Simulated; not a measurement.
# As4Rh4, PBE with spin-orbit coupling: a self-consistent calculation at fixed positions

Program: an electronic-structure code (development build), plane waves with its own PAW datasets. The cell is a crystal's, with a point defect. It was generated, and needn't be a real material.

## Input

Lengths are in Å, energies in eV and positions fractional. Keys for the starting density, mixing and convergence are left out.

```yaml
crystal:
  lattice:
    - [5.633759, 0.027979, -0.044616]
    - [0.017823, 3.673544, -5.4e-05]
    - [-0.047632, -9.1e-05, 6.115368]
  atoms:
    - { symbol: As, position: [0.05227, 0.235535, 0.211943] }
    - { symbol: Rh, position: [0.461239, 0.759041, 0.715315] }
    - { symbol: Rh, position: [0.544909, 0.242345, 0.302147] }
    - { symbol: Rh, position: [0.940177, 0.742107, 0.78641] }
    - { symbol: As, position: [0.206423, 0.244257, 0.586343] }
    - { symbol: As, position: [0.288832, 0.745479, 0.087904] }
    - { symbol: As, position: [0.708345, 0.296865, 0.919366] }
    - { symbol: Rh, position: [0.805952, 0.729445, 0.4263] }
kpoints:
  mp_grid: { grid: [3, 5, 3], shift: [0.5, 0.0, 0.5] }
magnetization:
  noncollinear: true
  spin_orbit: true
scf:
  occupations: { method: fermi_dirac }
hamiltonian:
  pseudopotentials: { kind: paw_fr }
  xc: pbe
basis:
  ecutwfc: 420
```

## Result

- Free energy: -45042.5783 eV per cell, -5630.3223 eV per atom (its zero depends on the PAW datasets)
- Energy extrapolated to zero smearing: -45042.4868 eV per cell
- Valence electrons: 128
- k-points at the start of the run: 23
- Spin: spinor wavefunctions, with every site's spin moment under 0.01 μB

Electrons near each atom are the smooth valence density's integral over a sphere (radii in Å: As 1.40, Rh 1.40). The spheres may overlap, only waves up to 11 Å⁻¹ are summed, and the values aren't ionic charges.

| Atom | Electrons |
|---|---|
| As 1 | 14.40 |
| Rh 2 | 16.50 |
| Rh 3 | 16.42 |
| Rh 4 | 16.64 |
| As 5 | 14.33 |
| As 6 | 14.33 |
| As 7 | 14.41 |
| Rh 8 | 16.54 |

Long-wave Fourier components of the smooth valence density, as the integral over the cell of the density times exp(-iG·r), in electrons:

| h k l | d, Å | Re | Im |
|---|---|---|---|
| 0 0 1 | 6.115 | -3.40 | 1.78 |
| 1 0 0 | 5.633 | -0.34 | 2.94 |
| 1 0 -1 | 4.176 | 2.39 | -1.55 |
| 1 0 1 | 4.111 | -1.68 | -1.20 |
| 0 1 0 | 3.673 | -3.07 | 2.69 |
| 0 1 1 | 3.149 | -23.8 | -1.45 |
| 0 1 -1 | 3.149 | 19.6 | 2.20 |
| 1 1 0 | 3.091 | -2.59 | -3.27 |
| 1 -1 0 | 3.063 | 1.93 | -6.19 |
| 0 0 2 | 3.057 | -16.0 | 1.46 |
| 2 0 0 | 2.817 | -0.20 | 1.72 |
| 1 1 -1 | 2.768 | 27.4 | 0.22 |
| 1 1 1 | 2.749 | 32.3 | -5.41 |
| 1 -1 -1 | 2.748 | -27.1 | -0.34 |

This state isn't known to be the ground state.
